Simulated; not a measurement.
# Ag2Hg4Ti2, r2SCAN: a self-consistent calculation at fixed positions

Program: an electronic-structure code (development build), plane waves with its own PAW datasets. The cell is strained, with displaced atoms. It was generated, and needn't be a real material.

## Input

Lengths are in Å, energies in eV and positions fractional. Keys for the starting density, mixing and convergence are left out.

```yaml
crystal:
  lattice:
    - [3.986185, -0.074543, 0.091978]
    - [-0.074543, 4.112831, -0.021333]
    - [0.179966, -0.041741, 8.03537]
  atoms:
    - { symbol: Ag, position: [0.007398, 0.968188, 0.993884] }
    - { symbol: Ag, position: [0.973787, 0.982834, 0.55626] }
    - { symbol: Hg, position: [0.014635, 0.552608, 0.240698] }
    - { symbol: Hg, position: [0.033206, 0.416851, 0.773266] }
    - { symbol: Hg, position: [0.561528, 0.910144, 0.269458] }
    - { symbol: Hg, position: [0.57102, 0.964703, 0.77461] }
    - { symbol: Ti, position: [0.511168, 0.42507, 0.979049] }
    - { symbol: Ti, position: [0.536712, 0.487609, 0.479958] }
kpoints:
  mp_grid: { grid: [5, 5, 3], shift: [0.0, 0.5, 0.5] }
magnetization:
  spin_polarized: false
scf:
  occupations: { method: fermi_dirac }
  lower_state_search: "off"
hamiltonian:
  pseudopotentials: { kind: paw }
  xc: r2scan
basis:
  ecutwfc: 500
```

## Result

- Free energy: -75521.2211 eV per cell, -9440.1526 eV per atom (its zero depends on the PAW datasets)
- Energy extrapolated to zero smearing: -75521.1183 eV per cell
- Valence electrons: 142
- k-points at the start of the run: 38
- Spin: not polarised

Electrons near each atom are the smooth valence density's integral over a sphere (radii in Å: Ag 1.40, Hg 1.40, Ti 1.40). The spheres may overlap, only waves up to 11 Å⁻¹ are summed, and the values aren't ionic charges.

| Atom | Electrons |
|---|---|
| Ag 1 | 18.54 |
| Ag 2 | 18.55 |
| Hg 3 | 19.10 |
| Hg 4 | 19.15 |
| Hg 5 | 19.11 |
| Hg 6 | 19.24 |
| Ti 7 | 11.10 |
| Ti 8 | 10.91 |

Long-wave Fourier components of the smooth valence density, as its integral over the cell times exp(-iG·r), in electrons:

| h k l | d, Å | Re | Im |
|---|---|---|---|
| 0 0 1 | 8.029 | 5.47 | 6.65 |
| 0 1 0 | 4.111 | 13.0 | 8.76 |
| 0 0 2 | 4.014 | -15.4 | 6.90 |
| 1 0 0 | 3.981 | 14.4 | 12.1 |
| 0 1 -1 | 3.672 | -16.5 | -11.6 |
| 0 1 1 | 3.646 | 15.6 | 5.58 |
| 1 0 1 | 3.633 | 3.57 | 0.92 |
| 1 0 -1 | 3.504 | 3.01 | -9.55 |
| 1 -1 0 | 2.913 | -0.42 | 14.7 |
| 1 0 2 | 2.893 | 4.77 | -17.4 |
| 0 1 -2 | 2.885 | 7.24 | -1.06 |
| 0 1 2 | 2.859 | 10.1 | -13.0 |
| 1 1 0 | 2.809 | -8.60 | 8.41 |
| 1 -1 1 | 2.774 | -10.8 | 0.85 |

This state isn't known to be the ground state.
